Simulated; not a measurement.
# SbKSe2, r2SCAN: a self-consistent calculation at fixed positions

Program: an electronic-structure code (development build), plane waves with its own PAW datasets. The cell is disordered. It was generated, and needn't be a real material.

## Input

Lengths are in Å, energies in eV and positions fractional. Keys for the starting density, mixing and convergence are left out.

```yaml
crystal:
  lattice:
    - [4.65612, 0.019544, -0.732986]
    - [0.145619, 4.781893, 0.158332]
    - [-0.825016, -1.143222, 5.859791]
  atoms:
    - { symbol: Sb, position: [0.782307, 0.271771, 0.193972] }
    - { symbol: K, position: [0.360618, 0.819819, 0.38173] }
    - { symbol: Se, position: [0.001235, 0.007583, 0.79956] }
    - { symbol: Se, position: [0.324117, 0.504491, 0.831825] }
kpoints:
  mp_grid: { grid: [4, 4, 3], shift: [0.5, 0.0, 0.5] }
magnetization:
  spin_polarized: false
scf:
  occupations: { method: methfessel_paxton, width: 0.0577 }
  lower_state_search: "off"
hamiltonian:
  pseudopotentials: { kind: paw }
  xc: r2scan
basis:
  ecutwfc: 500
```

## Result

- Free energy: -18998.1517 eV per cell, -4749.5379 eV per atom (its zero depends on the PAW datasets)
- Energy extrapolated to zero smearing: -18998.1517 eV per cell
- Valence electrons: 56
- k-points at the start of the run: 24
- Spin: not polarised

Electrons near each atom are the smooth valence density's integral over a sphere (radii in Å: Sb 1.40, K 1.40, Se 1.40). The spheres may overlap, only waves up to 11 Å⁻¹ are summed, and the values aren't ionic charges.

| Atom | Electrons |
|---|---|
| Sb 1 | 12.89 |
| K 2 | 7.84 |
| Se 3 | 14.75 |
| Se 4 | 14.74 |

Long-wave Fourier components of the smooth valence density, as the integral over the cell of the density times exp(-iG·r), in electrons:

| h k l | d, Å | Re | Im |
|---|---|---|---|
| 0 0 1 | 5.699 | 10.3 | 9.04 |
| 0 1 0 | 4.723 | 1.26 | -5.70 |
| 1 0 0 | 4.514 | 5.34 | -5.77 |
| 1 0 -1 | 4.167 | -12.0 | -6.22 |
| 0 1 -1 | 3.961 | 1.12 | -8.36 |
| 0 1 1 | 3.381 | -9.68 | -6.39 |
| 1 -1 0 | 3.294 | 1.47 | 12.9 |
| 1 1 -1 | 3.292 | 21.9 | 1.43 |
| 1 1 0 | 3.234 | 27.6 | 1.52 |
| 1 0 1 | 3.129 | 18.4 | 7.75 |
| 1 -1 -1 | 2.980 | 13.6 | -21.7 |
| 0 0 2 | 2.849 | -20.0 | 14.2 |
| 1 0 -2 | 2.798 | -24.3 | 0.10 |
| 1 -1 1 | 2.738 | -1.36 | 28.1 |

This state isn't known to be the ground state.
